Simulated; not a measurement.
# MoRb2Cl6, PBE: a self-consistent calculation at fixed positions

Program: an electronic-structure code (development build), plane waves with its own PAW datasets. The cell is a known structure type with other elements put in, then strained and with its atoms displaced. It was generated, and needn't be a real material.

## Input

Lengths are in Å, energies in eV and positions fractional. Keys for the starting density, mixing and convergence are left out.

```yaml
crystal:
  lattice:
    - [0.027835, 4.94358, 5.060288]
    - [5.12544, 0.079714, 5.008409]
    - [5.193829, 4.96009, 0.011325]
  atoms:
    - { symbol: Mo, position: [0.016038, 0.999314, 0.964761] }
    - { symbol: Rb, position: [0.223873, 0.260638, 0.251674] }
    - { symbol: Rb, position: [0.776887, 0.729376, 0.73147] }
    - { symbol: Cl, position: [0.249872, 0.743593, 0.767032] }
    - { symbol: Cl, position: [0.747101, 0.257292, 0.724801] }
    - { symbol: Cl, position: [0.780677, 0.206829, 0.238965] }
    - { symbol: Cl, position: [0.202844, 0.774017, 0.258032] }
    - { symbol: Cl, position: [0.748589, 0.81358, 0.234573] }
    - { symbol: Cl, position: [0.223981, 0.254649, 0.771342] }
kpoints:
  mp_grid: { grid: [3, 3, 3], shift: [0.0, 0.0, 0.0] }
magnetization:
  spin_polarized: false
scf:
  occupations: { method: fermi_dirac }
  lower_state_search: "off"
hamiltonian:
  pseudopotentials: { kind: paw }
  xc: pbe
basis:
  ecutwfc: 420
```

## Result

- Free energy: -17979.5606 eV per cell, -1997.7290 eV per atom (its zero depends on the PAW datasets)
- Energy extrapolated to zero smearing: -17979.3952 eV per cell
- Valence electrons: 74
- k-points at the start of the run: 14
- Spin: not polarised

Electrons near each atom are the smooth valence density's integral over a sphere (radii in Å: Mo 1.40, Rb 1.40, Cl 1.28). The spheres may overlap, only waves up to 11 Å⁻¹ are summed, and the values aren't ionic charges.

| Atom | Electrons |
|---|---|
| Mo 1 | 12.58 |
| Rb 2 | 7.44 |
| Rb 3 | 7.45 |
| Cl 4 | 6.24 |
| Cl 5 | 6.19 |
| Cl 6 | 6.24 |
| Cl 7 | 6.24 |
| Cl 8 | 6.27 |
| Cl 9 | 6.24 |

Long-wave Fourier components of the smooth valence density, as its integral over the cell times exp(-iG·r), in electrons:

| h k l | d, Å | Re | Im |
|---|---|---|---|
| 1 1 1 | 5.851 | 14.1 | 1.12 |
| 0 0 1 | 5.830 | 11.5 | 2.25 |
| 1 0 0 | 5.806 | 17.4 | -0.82 |
| 0 1 0 | 5.726 | 14.1 | -0.38 |
| 0 1 1 | 5.145 | 8.81 | -3.17 |
| 1 1 0 | 5.028 | 9.39 | 1.24 |
| 1 0 1 | 4.911 | 8.93 | -2.15 |
| 1 0 -1 | 3.611 | 9.68 | -2.78 |
| 1 1 2 | 3.587 | 9.81 | 1.36 |
| 1 2 1 | 3.582 | 11.4 | 3.67 |
| 2 1 1 | 3.536 | 10.6 | -1.25 |
| 1 -1 0 | 3.519 | 10.2 | 1.20 |
| 0 1 -1 | 3.491 | 10.4 | 2.21 |
| 0 1 2 | 3.102 | 5.34 | 3.31 |

This state isn't known to be the ground state.
